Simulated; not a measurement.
# As4Mo4Co4, PBE with spin-orbit coupling: a self-consistent calculation at fixed positions

Program: an electronic-structure code (development build), plane waves with its own PAW datasets. The cell is a known structure type with other elements put in, then strained and with its atoms displaced. It was generated, and needn't be a real material.

## Input

Lengths are in Å, energies in eV and positions fractional. Keys for the starting density, mixing and convergence are left out.

```yaml
crystal:
  lattice:
    - [6.246734, 0.013856, 0.022719]
    - [0.008846, 3.90994, 0.015528]
    - [0.026139, 0.027982, 6.90578]
  atoms:
    - { symbol: As, position: [0.754549, 0.244406, 0.379938] }
    - { symbol: As, position: [0.745485, 0.748011, 0.87054] }
    - { symbol: As, position: [0.257026, 0.250755, 0.110671] }
    - { symbol: As, position: [0.243665, 0.756866, 0.618219] }
    - { symbol: Mo, position: [0.03378, 0.247978, 0.835131] }
    - { symbol: Mo, position: [0.471409, 0.753503, 0.33385] }
    - { symbol: Mo, position: [0.515589, 0.252282, 0.680111] }
    - { symbol: Mo, position: [0.981648, 0.746618, 0.180548] }
    - { symbol: Co, position: [0.139481, 0.240233, 0.428434] }
    - { symbol: Co, position: [0.353409, 0.742161, 0.935744] }
    - { symbol: Co, position: [0.646984, 0.240183, 0.069591] }
    - { symbol: Co, position: [0.8616, 0.743031, 0.565965] }
kpoints:
  mp_grid: { grid: [3, 5, 3], shift: [0.0, 0.0, 0.5] }
magnetization:
  noncollinear: true
  spin_orbit: true
scf:
  occupations: { method: fermi_dirac, width: 0.0675 }
hamiltonian:
  pseudopotentials: { kind: paw_fr }
  xc: pbe
basis:
  ecutwfc: 420
```

## Result

- Free energy: -59760.9779 eV per cell, -4980.0815 eV per atom (its zero depends on the PAW datasets)
- Energy extrapolated to zero smearing: -59760.9030 eV per cell
- Valence electrons: 184
- k-points at the start of the run: 23
- Spin: spinor wavefunctions, with every site's spin moment under 0.01 μB

Electrons near each atom are the smooth valence density's integral over a sphere (radii in Å: As 1.40, Mo 1.40, Co 1.39). The spheres may overlap, only waves up to 11 Å⁻¹ are summed, and the values aren't ionic charges.

| Atom | Electrons |
|---|---|
| As 1 | 14.64 |
| As 2 | 14.60 |
| As 3 | 14.76 |
| As 4 | 14.70 |
| Mo 5 | 12.67 |
| Mo 6 | 12.62 |
| Mo 7 | 12.62 |
| Mo 8 | 12.61 |
| Co 9 | 17.03 |
| Co 10 | 17.08 |
| Co 11 | 16.99 |
| Co 12 | 17.08 |

Long-wave Fourier components of the smooth valence density, as its integral over the cell times exp(-iG·r), in electrons:

| h k l | d, Å | Re | Im |
|---|---|---|---|
| 0 0 1 | 6.905 | 0.07 | -0.01 |
| 1 0 0 | 6.247 | 1.06 | -2.17 |
| 1 0 1 | 4.650 | -14.8 | -2.27 |
| 1 0 -1 | 4.615 | -15.8 | -0.28 |
| 0 1 0 | 3.910 | 1.13 | 0.01 |
| 0 0 2 | 3.453 | 18.7 | 2.05 |
| 0 1 1 | 3.414 | -21.9 | -3.69 |
| 0 1 -1 | 3.391 | 20.1 | -1.19 |
| 1 1 0 | 3.321 | 0.32 | 0.39 |
| 1 -1 0 | 3.308 | -0.43 | -0.70 |
| 2 0 0 | 3.123 | -22.0 | -0.08 |
| 1 0 2 | 3.031 | -5.72 | -1.46 |
| 1 0 -2 | 3.012 | 6.61 | -2.96 |
| 1 1 1 | 3.005 | 4.13 | 0.05 |

This state isn't known to be the ground state.
